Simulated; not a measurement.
# O2Sb4Ba4Zr4, r2SCAN: a self-consistent calculation at fixed positions

Program: an electronic-structure code (development build), plane waves with its own PAW datasets. The cell is a known structure type with other elements put in, at an estimated volume. It was generated, and needn't be a real material.

## Input

Lengths are in Å, energies in eV and positions fractional. Keys for the starting density, mixing and convergence are left out.

```yaml
crystal:
  lattice:
    - [4.759032, 0.0, 0.0]
    - [-2.379516, 4.121443, 0.0]
    - [0.0, 0.0, 20.248622]
  atoms:
    - { symbol: O, position: [0.3333, 0.6667, 0.75] }
    - { symbol: O, position: [0.6666, 0.3333, 0.25] }
    - { symbol: Sb, position: [0.3333, 0.6667, 0.3873] }
    - { symbol: Sb, position: [0.6666, 0.3333, 0.8873] }
    - { symbol: Sb, position: [0.3333, 0.6667, 0.1127] }
    - { symbol: Sb, position: [0.6667, 0.3334, 0.6127] }
    - { symbol: Ba, position: [0.0, 0.0, 0.25] }
    - { symbol: Ba, position: [0.0, 0.0, 0.75] }
    - { symbol: Ba, position: [0.0, 0.0, 0.0] }
    - { symbol: Ba, position: [0.0, 0.0, 0.5] }
    - { symbol: Zr, position: [0.3333, 0.6667, 0.6495] }
    - { symbol: Zr, position: [0.6666, 0.3333, 0.1495] }
    - { symbol: Zr, position: [0.3333, 0.6667, 0.8505] }
    - { symbol: Zr, position: [0.6667, 0.3334, 0.3505] }
kpoints:
  mp_grid: { grid: [5, 5, 1], shift: [0.0, 0.0, 0.0] }
magnetization:
  spin_polarized: false
scf:
  occupations: { method: cold, width: 0.0411 }
  lower_state_search: "off"
hamiltonian:
  pseudopotentials: { kind: paw }
  xc: r2scan
basis:
  ecutwfc: 500
```

## Result

- Free energy: -67783.4121 eV per cell, -4841.6723 eV per atom (its zero depends on the PAW datasets)
- Energy extrapolated to zero smearing: -67783.4118 eV per cell
- Valence electrons: 160
- k-points at the start of the run: 13
- Spin: not polarised

Electrons near each atom are the smooth valence density's integral over a sphere (radii in Å: O 0.95, Sb 1.40, Ba 1.40, Zr 1.40). The spheres may overlap, only waves up to 11 Å⁻¹ are summed, and the values aren't ionic charges.

| Atom | Electrons |
|---|---|
| O 1 | 5.78 |
| O 2 | 5.78 |
| Sb 3 | 13.33 |
| Sb 4 | 13.33 |
| Sb 5 | 13.33 |
| Sb 6 | 13.33 |
| Ba 7 | 7.46 |
| Ba 8 | 7.46 |
| Ba 9 | 7.38 |
| Ba 10 | 7.38 |
| Zr 11 | 10.18 |
| Zr 12 | 10.18 |
| Zr 13 | 10.18 |
| Zr 14 | 10.18 |

Long-wave Fourier components of the smooth valence density, as its integral over the cell times exp(-iG·r), in electrons:

| h k l | d, Å | Re | Im |
|---|---|---|---|
| 0 0 2 | 10.124 | -16.4 | 0.00 |
| 0 0 4 | 5.062 | -39.5 | 0.00 |
| 0 1 0 | 4.121 | -21.7 | 0.01 |
| 1 0 0 | 4.121 | -21.7 | -0.01 |
| 1 -1 0 | 4.121 | -21.7 | -0.01 |
| 0 1 1 | 4.039 | -5.87 | 0.00 |
| 0 1 -1 | 4.039 | 5.89 | 0.00 |
| 1 0 1 | 4.039 | 5.87 | 0.00 |
| 1 0 -1 | 4.039 | -5.88 | -0.01 |
| 1 -1 1 | 4.039 | -5.88 | 0.00 |
| 1 -1 -1 | 4.039 | 5.88 | 0.00 |
| 0 1 2 | 3.817 | 6.24 | 0.00 |
| 0 1 -2 | 3.817 | 6.24 | 0.00 |
| 1 0 2 | 3.817 | 6.24 | 0.00 |

This state isn't known to be the ground state.
